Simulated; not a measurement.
# NCu3, PBE: a self-consistent calculation at fixed positions

Program: an electronic-structure code (development build), plane waves with its own PAW datasets. The cell matches entry 1536894 of the Crystallography Open Database, at 1.015 times its volume per atom.

## Input

Lengths are in Å, energies in eV and positions fractional. Keys for the starting density, mixing and convergence are left out.

```yaml
crystal:
  lattice:
    - [3.8325536, 0.0, 0.0]
    - [0.0, 3.8325536, 0.0]
    - [0.0, 0.0, 3.8325536]
  atoms:
    - { symbol: "N", position: [0.0, 0.0, 0.0] }
    - { symbol: Cu, position: [0.5, 0.0, 0.0] }
    - { symbol: Cu, position: [0.0, 0.5, 0.0] }
    - { symbol: Cu, position: [0.0, 0.0, 0.5] }
kpoints:
  mp_grid: { grid: [5, 5, 5], shift: [0.0, 0.0, 0.0] }
magnetization:
  spin_polarized: true
scf:
  occupations: { method: tetrahedron }
hamiltonian:
  pseudopotentials: { kind: paw }
  xc: pbe
basis:
  ecutwfc: 420
```

## Result

- Free energy: -20258.3497 eV per cell, -5064.5874 eV per atom (its zero depends on the PAW datasets)
- Valence electrons: 62
- k-points at the start of the run: 10
- Spin: collinear, with every site's spin moment under 0.01 μB

Electrons near each atom are the smooth valence density's integral over a sphere (radii in Å: N 1.02, Cu 1.40). The spheres may overlap, only waves up to 11 Å⁻¹ are summed, and the values aren't ionic charges.

| Atom | Electrons |
|---|---|
| N 1 | 5.05 |
| Cu 2 | 19.02 |
| Cu 3 | 19.02 |
| Cu 4 | 19.02 |

Long-wave Fourier components of the smooth valence density, as its integral over the cell times exp(-iG·r), in electrons:

| h k l | d, Å | Re | Im |
|---|---|---|---|
| 0 0 1 | 3.833 | 19.8 | 0.00 |
| 0 1 0 | 3.833 | 19.8 | 0.00 |
| 1 0 0 | 3.833 | 19.8 | 0.00 |
| 0 1 1 | 2.710 | -10.8 | 0.00 |
| 0 1 -1 | 2.710 | -10.8 | 0.00 |
| 1 0 1 | 2.710 | -10.8 | 0.00 |
| 1 0 -1 | 2.710 | -10.8 | 0.00 |
| 1 1 0 | 2.710 | -10.8 | 0.00 |
| 1 -1 0 | 2.710 | -10.8 | 0.00 |
| 1 1 1 | 2.213 | -34.4 | 0.00 |
| 1 1 -1 | 2.213 | -34.4 | 0.00 |
| 1 -1 1 | 2.213 | -34.4 | 0.00 |
| 1 -1 -1 | 2.213 | -34.4 | 0.00 |
| 0 0 2 | 1.916 | 34.9 | 0.00 |

This state isn't known to be the ground state.
